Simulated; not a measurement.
# NiCa11S12, PBE +U: a self-consistent calculation at fixed positions

Program: an electronic-structure code (development build), plane waves with its own PAW datasets. The cell is a crystal's, with a point defect. It was generated, and needn't be a real material.

## Input

Lengths are in Å, energies in eV and positions fractional. Keys for the starting density, mixing and convergence are left out.

```yaml
crystal:
  lattice:
    - [0.0, 5.76917516, 5.76917516]
    - [5.76917516, 0.0, 5.76917516]
    - [8.65376274, 8.65376274, 0.0]
  atoms:
    - { symbol: Ni, position: [0.0, 0.0, 0.0], spin: 2.0 }
    - { symbol: Ca, position: [0.0, 0.0, 0.333333333] }
    - { symbol: Ca, position: [0.0, 0.0, 0.666666667] }
    - { symbol: Ca, position: [0.0, 0.5, 0.0] }
    - { symbol: Ca, position: [0.0, 0.5, 0.333333333] }
    - { symbol: Ca, position: [0.0, 0.5, 0.666666667] }
    - { symbol: Ca, position: [0.5, 0.0, 0.0] }
    - { symbol: Ca, position: [0.5, 0.0, 0.333333333] }
    - { symbol: Ca, position: [0.5, 0.0, 0.666666667] }
    - { symbol: Ca, position: [0.5, 0.5, 0.0] }
    - { symbol: Ca, position: [0.5, 0.5, 0.333333333] }
    - { symbol: Ca, position: [0.5, 0.5, 0.666666667] }
    - { symbol: S, position: [0.25, 0.25, 0.166666667] }
    - { symbol: S, position: [0.25, 0.25, 0.5] }
    - { symbol: S, position: [0.25, 0.25, 0.833333333] }
    - { symbol: S, position: [0.25, 0.75, 0.166666667] }
    - { symbol: S, position: [0.25, 0.75, 0.5] }
    - { symbol: S, position: [0.25, 0.75, 0.833333333] }
    - { symbol: S, position: [0.75, 0.25, 0.166666667] }
    - { symbol: S, position: [0.75, 0.25, 0.5] }
    - { symbol: S, position: [0.75, 0.25, 0.833333333] }
    - { symbol: S, position: [0.75, 0.75, 0.166666667] }
    - { symbol: S, position: [0.75, 0.75, 0.5] }
    - { symbol: S, position: [0.75, 0.75, 0.833333333] }
kpoints:
  mp_grid: { grid: [3, 3, 2], shift: [0.0, 0.0, 0.0] }
magnetization:
  spin_polarized: true
scf:
  occupations: { method: gaussian, width: 0.0735 }
hamiltonian:
  pseudopotentials: { kind: paw }
  xc: pbe
  hubbard:
    projectors: all-electron-ortho-atomic
    sites: [{ species: Ni, l: d, u_eff: 6.89 }]
basis:
  ecutwfc: 420
```

## Result

- Free energy: -36694.7555 eV per cell, -1528.9481 eV per atom (its zero depends on the PAW datasets)
- Energy extrapolated to zero smearing: -36694.7555 eV per cell
- Valence electrons: 200
- k-points at the start of the run: 8
- Spin: collinear
- Total spin moment of the cell: about 2.0 μB

Electrons near each atom are the smooth valence density's integral over a sphere (radii in Å: Ni 1.38, Ca 1.40, S 1.32). The spheres may overlap, only waves up to 11 Å⁻¹ are summed, and the values aren't ionic charges. The spin moments are the program's own, from other spheres that don't overlap.

| Atom | Electrons | Spin moment, μB |
|---|---|---|
| Ni 1 | 16.54 | 1.78 |
| Ca 2 | 8.42 | 0.00 |
| Ca 3 | 8.42 | 0.00 |
| Ca 4 | 8.41 | 0.00 |
| Ca 5 | 8.41 | 0.00 |
| Ca 6 | 8.41 | 0.00 |
| Ca 7 | 8.41 | 0.00 |
| Ca 8 | 8.41 | 0.00 |
| Ca 9 | 8.41 | 0.00 |
| Ca 10 | 8.42 | 0.00 |
| Ca 11 | 8.42 | 0.01 |
| Ca 12 | 8.42 | 0.01 |
| S 13 | 5.37 | 0.00 |
| S 14 | 5.37 | 0.00 |
| S 15 | 5.33 | 0.03 |
| S 16 | 5.33 | 0.03 |
| S 17 | 5.37 | 0.00 |
| S 18 | 5.33 | 0.03 |
| S 19 | 5.33 | 0.03 |
| S 20 | 5.37 | 0.00 |
| S 21 | 5.33 | 0.03 |
| S 22 | 5.33 | 0.03 |
| S 23 | 5.37 | 0.00 |
| S 24 | 5.37 | 0.00 |

Eigenvalues of the Hubbard occupation matrices (spin up; spin down):

- Ni 1 3d: 1.00 1.00 1.00 1.00 1.00; 0.13 0.13 1.00 1.00 1.00

Long-wave Fourier components of the smooth valence density, as its integral over the cell times exp(-iG·r), in electrons:

| h k l | d, Å | Re | Im |
|---|---|---|---|
| 0 0 1 | 9.992 | 8.10 | 0.00 |
| 1 1 1 | 7.066 | 8.15 | 0.00 |
| 0 1 0 | 6.662 | 8.16 | 0.00 |
| 0 1 1 | 6.662 | 8.13 | 0.00 |
| 1 0 0 | 6.662 | 8.16 | 0.00 |
| 1 0 1 | 6.662 | 8.13 | 0.00 |
| 1 1 0 | 5.769 | 8.10 | 0.00 |
| 1 1 2 | 5.769 | 8.18 | 0.00 |
| 0 0 2 | 4.996 | 8.18 | 0.00 |
| 0 1 2 | 4.847 | 8.08 | 0.00 |
| 0 1 -1 | 4.847 | 8.15 | 0.00 |
| 1 0 2 | 4.847 | 8.08 | 0.00 |
| 1 0 -1 | 4.847 | 8.15 | 0.00 |
| 1 -1 0 | 4.079 | 8.06 | 0.00 |

This state isn't known to be the ground state.
